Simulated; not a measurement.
# In2O6B2, a composed functional: a self-consistent calculation at fixed positions

Program: an electronic-structure code (development build), plane waves with its own PAW datasets. The cell matches entry 2010257 of the Crystallography Open Database, at 1.024 times its volume per atom.

## Input

Lengths are in Å, energies in eV and positions fractional. Keys for the starting density, mixing and convergence are left out.

```yaml
crystal:
  lattice:
    - [2.430154, 4.209146, 0.0]
    - [-2.430154, 4.209146, 0.0]
    - [-2.430154, 1.403045, 5.187205]
  atoms:
    - { symbol: In, position: [0.0, 0.0, 0.0] }
    - { symbol: In, position: [0.5, 0.0, 0.5] }
    - { symbol: O, position: [0.9638, 0.7862, 0.75] }
    - { symbol: O, position: [0.25, 0.2138, 0.75] }
    - { symbol: O, position: [0.5362, 0.5, 0.75] }
    - { symbol: O, position: [0.0362, 0.2138, 0.25] }
    - { symbol: O, position: [0.75, 0.7862, 0.25] }
    - { symbol: O, position: [0.4638, 0.5, 0.25] }
    - { symbol: B, position: [0.25, 0.5, 0.75] }
    - { symbol: B, position: [0.75, 0.5, 0.25] }
kpoints:
  mp_grid: { grid: [3, 3, 2], shift: [0, 0, 0] }
magnetization:
  spin_polarized: false
scf:
  occupations: { method: methfessel_paxton, width: 0.2489 }
hamiltonian:
  pseudopotentials: { kind: paw }
  xc: { preset: r2scan0, exx: 0.104 }
basis:
  ecutwfc: 500
```

## Result

The hybrid ran on the mesh above. Its free energy and density were then corrected to a 5×5×4 mesh, by adding the change that an r2SCAN run showed between the two meshes.

- Free energy: -14954.3386 eV per cell, -1495.4339 eV per atom (its zero depends on the PAW datasets)
- Valence electrons: 68
- k-points at the start of the run: 8
- Spin: not polarised

Electrons near each atom are the smooth valence density's integral over a sphere (radii in Å: In 1.40, O 0.95, B 1.15). The spheres may overlap, only waves up to 11 Å⁻¹ are summed, and the values aren't ionic charges.

| Atom | Electrons |
|---|---|
| In 1 | 11.49 |
| In 2 | 11.49 |
| O 3 | 5.92 |
| O 4 | 5.92 |
| O 5 | 5.92 |
| O 6 | 5.92 |
| O 7 | 5.92 |
| O 8 | 5.92 |
| B 9 | 5.12 |
| B 10 | 5.12 |

Long-wave Fourier components of the smooth valence density, as its integral over the cell times exp(-iG·r), in electrons:

| h k l | d, Å | Re | Im |
|---|---|---|---|
| 1 0 -1 | 3.702 | 8.84 | 0.00 |
| 0 1 0 | 3.702 | 8.84 | 0.00 |
| 1 1 1 | 3.702 | 8.84 | 0.00 |
| 1 1 -1 | 2.857 | 21.3 | 0.00 |
| 1 0 1 | 2.857 | 21.3 | 0.00 |
| 0 1 2 | 2.857 | 21.3 | 0.00 |
| 0 0 2 | 2.594 | -13.2 | 0.00 |
| 1 2 1 | 2.430 | 3.39 | 0.00 |
| 2 1 0 | 2.430 | 3.39 | 0.00 |
| 1 -1 -1 | 2.430 | 3.39 | 0.00 |
| 1 2 0 | 2.201 | -16.6 | 0.00 |
| 2 1 -1 | 2.201 | 16.6 | 0.00 |
| 2 1 1 | 2.201 | -16.6 | 0.00 |
| 1 2 2 | 2.201 | 16.6 | 0.00 |

This state isn't known to be the ground state.
